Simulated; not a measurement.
# Eu2O2I2, r2SCAN with spin-orbit coupling: a self-consistent calculation at fixed positions

Program: an electronic-structure code (development build), plane waves with its own PAW datasets. The cell matches entry 1534199 of the Crystallography Open Database, at 1.022 times its volume per atom.

## Input

Lengths are in Å, energies in eV and positions fractional. Keys for the starting density, mixing and convergence are left out.

```yaml
crystal:
  lattice:
    - [4.02232, 0.0, 0.0]
    - [0.0, 4.02232, 0.0]
    - [0.0, 0.0, 9.253452]
  atoms:
    - { symbol: Eu, position: [0.0, 0.5, 0.12], spin: 7, spin_axis: [0.0, 0.0, 1.0] }
    - { symbol: Eu, position: [0.5, 0.0, 0.88], spin: 7, spin_axis: [0.0, 0.0, 1.0] }
    - { symbol: O, position: [0.0, 0.0, 0.0] }
    - { symbol: O, position: [0.5, 0.5, 0.0] }
    - { symbol: I, position: [0.0, 0.5, 0.675] }
    - { symbol: I, position: [0.5, 0.0, 0.325] }
kpoints:
  mp_grid: { grid: [5, 5, 2], shift: [0.0, 0.0, 0.0] }
magnetization:
  noncollinear: true
  spin_orbit: true
scf:
  occupations: { method: fermi_dirac }
hamiltonian:
  pseudopotentials: { kind: paw_fr }
  xc: r2scan
basis:
  ecutwfc: 500
```

## Result

- Free energy: -33703.1817 eV per cell, -5617.1969 eV per atom (its zero depends on the PAW datasets)
- Energy extrapolated to zero smearing: -33703.0931 eV per cell
- Valence electrons: 80
- k-points at the start of the run: 12
- Spin: spinor wavefunctions
- Total spin moment of the cell: about (0.0, 0.0, 12.1) μB

Electrons near each atom are the smooth valence density's integral over a sphere (radii in Å: Eu 1.40, O 0.95, I 1.40). The spheres may overlap, only waves up to 11 Å⁻¹ are summed, and the values aren't ionic charges. The spin moments are the program's own, under a smooth weight round each atom that overlaps its neighbours', so an atom can show some of a neighbour's spin and they needn't add up to the total.

| Atom | Electrons | Spin moment (x, y, z), μB |
|---|---|---|
| Eu 1 | 14.76 | 0.00, 0.00, 5.92 |
| Eu 2 | 14.76 | 0.00, 0.00, 5.92 |
| O 3 | 5.75 | 0.00, 0.00, 0.07 |
| O 4 | 5.75 | 0.00, 0.00, 0.07 |
| I 5 | 15.12 | 0.00, 0.00, -0.04 |
| I 6 | 15.12 | 0.00, 0.00, -0.04 |

Long-wave Fourier components of the smooth valence density, as its integral over the cell times exp(-iG·r), in electrons:

| h k l | d, Å | Re | Im |
|---|---|---|---|
| 0 0 1 | 9.254 | 20.1 | 0.00 |
| 0 0 2 | 4.627 | -3.13 | 0.00 |
| 0 1 1 | 3.689 | 0.00 | -5.82 |
| 0 1 -1 | 3.689 | 0.00 | 5.82 |
| 1 0 1 | 3.689 | 0.00 | 5.82 |
| 1 0 -1 | 3.689 | 0.00 | -5.82 |
| 0 0 3 | 3.084 | 17.1 | 0.00 |
| 0 1 2 | 3.036 | 0.00 | 35.9 |
| 0 1 -2 | 3.036 | 0.00 | -35.9 |
| 1 0 2 | 3.036 | 0.00 | -35.9 |
| 1 0 -2 | 3.036 | 0.00 | 35.9 |
| 1 1 0 | 2.844 | -28.7 | 0.00 |
| 1 -1 0 | 2.844 | -28.7 | 0.00 |
| 1 1 1 | 2.719 | 4.15 | 0.00 |

This state isn't known to be the ground state.
